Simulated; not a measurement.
# Tl2Br2RhYbO2, PBE: a self-consistent calculation at fixed positions

Program: an electronic-structure code (development build), plane waves with its own PAW datasets. The cell is a stack of two films. It was generated, and needn't be a real material.

## Input

Lengths are in Å, energies in eV and positions fractional. Keys for the starting density, mixing and convergence are left out.

```yaml
crystal:
  lattice:
    - [3.662071, 0.043319, -0.001893]
    - [-0.056687, -4.742197, -0.0537]
    - [-0.005487, 0.118928, 10.950058]
  atoms:
    - { symbol: Tl, position: [0.458133, 0.038358, 0.256146] }
    - { symbol: Tl, position: [0.488815, 0.03808, 0.599177] }
    - { symbol: Br, position: [0.983988, 0.520597, 0.084909] }
    - { symbol: Br, position: [0.989909, 0.544104, 0.429798] }
    - { symbol: Rh, position: [0.022569, 0.853171, 0.933421] }
    - { symbol: Yb, position: [0.546657, 0.336815, 0.941004] }
    - { symbol: O, position: [0.548808, 0.694255, 0.789363] }
    - { symbol: O, position: [0.03516, 0.192825, 0.793462] }
kpoints:
  mp_grid: { grid: [5, 4, 2], shift: [0.0, 0.0, 0.5] }
magnetization:
  spin_polarized: false
scf:
  occupations: { method: fermi_dirac }
  lower_state_search: "off"
hamiltonian:
  pseudopotentials: { kind: paw }
  xc: pbe
basis:
  ecutwfc: 420
```

## Result

- Free energy: -49786.9901 eV per cell, -6223.3738 eV per atom (its zero depends on the PAW datasets)
- Energy extrapolated to zero smearing: -49786.8504 eV per cell
- Valence electrons: 93
- k-points at the start of the run: 20
- Spin: not polarised

Electrons near each atom are the smooth valence density's integral over a sphere (radii in Å: Tl 1.40, Br 1.40, Rh 1.40, Yb 1.40, O 0.95). The spheres may overlap, only waves up to 11 Å⁻¹ are summed, and the values aren't ionic charges.

| Atom | Electrons |
|---|---|
| Tl 1 | 11.11 |
| Tl 2 | 11.10 |
| Br 3 | 6.47 |
| Br 4 | 6.00 |
| Rh 5 | 16.11 |
| Yb 6 | 22.23 |
| O 7 | 5.35 |
| O 8 | 5.44 |

Long-wave Fourier components of the smooth valence density, as its integral over the cell times exp(-iG·r), in electrons:

| h k l | d, Å | Re | Im |
|---|---|---|---|
| 0 0 1 | 10.948 | 28.7 | 15.3 |
| 0 0 2 | 5.474 | 14.5 | 21.0 |
| 0 1 0 | 4.740 | 7.26 | -8.69 |
| 0 1 -1 | 4.386 | -11.1 | -4.79 |
| 0 1 1 | 4.315 | -7.78 | -4.52 |
| 1 0 0 | 3.661 | -13.6 | 1.87 |
| 0 0 3 | 3.649 | 7.33 | 29.2 |
| 0 1 -2 | 3.623 | -12.8 | 4.60 |
| 0 1 2 | 3.545 | -9.83 | -10.1 |
| 1 0 -1 | 3.474 | 4.62 | 5.58 |
| 1 0 1 | 3.471 | -1.41 | 2.38 |
| 1 0 -2 | 3.045 | 5.64 | 0.79 |
| 1 0 2 | 3.041 | 0.78 | 7.46 |
| 1 -1 0 | 2.932 | -3.43 | -24.5 |

This state isn't known to be the ground state.
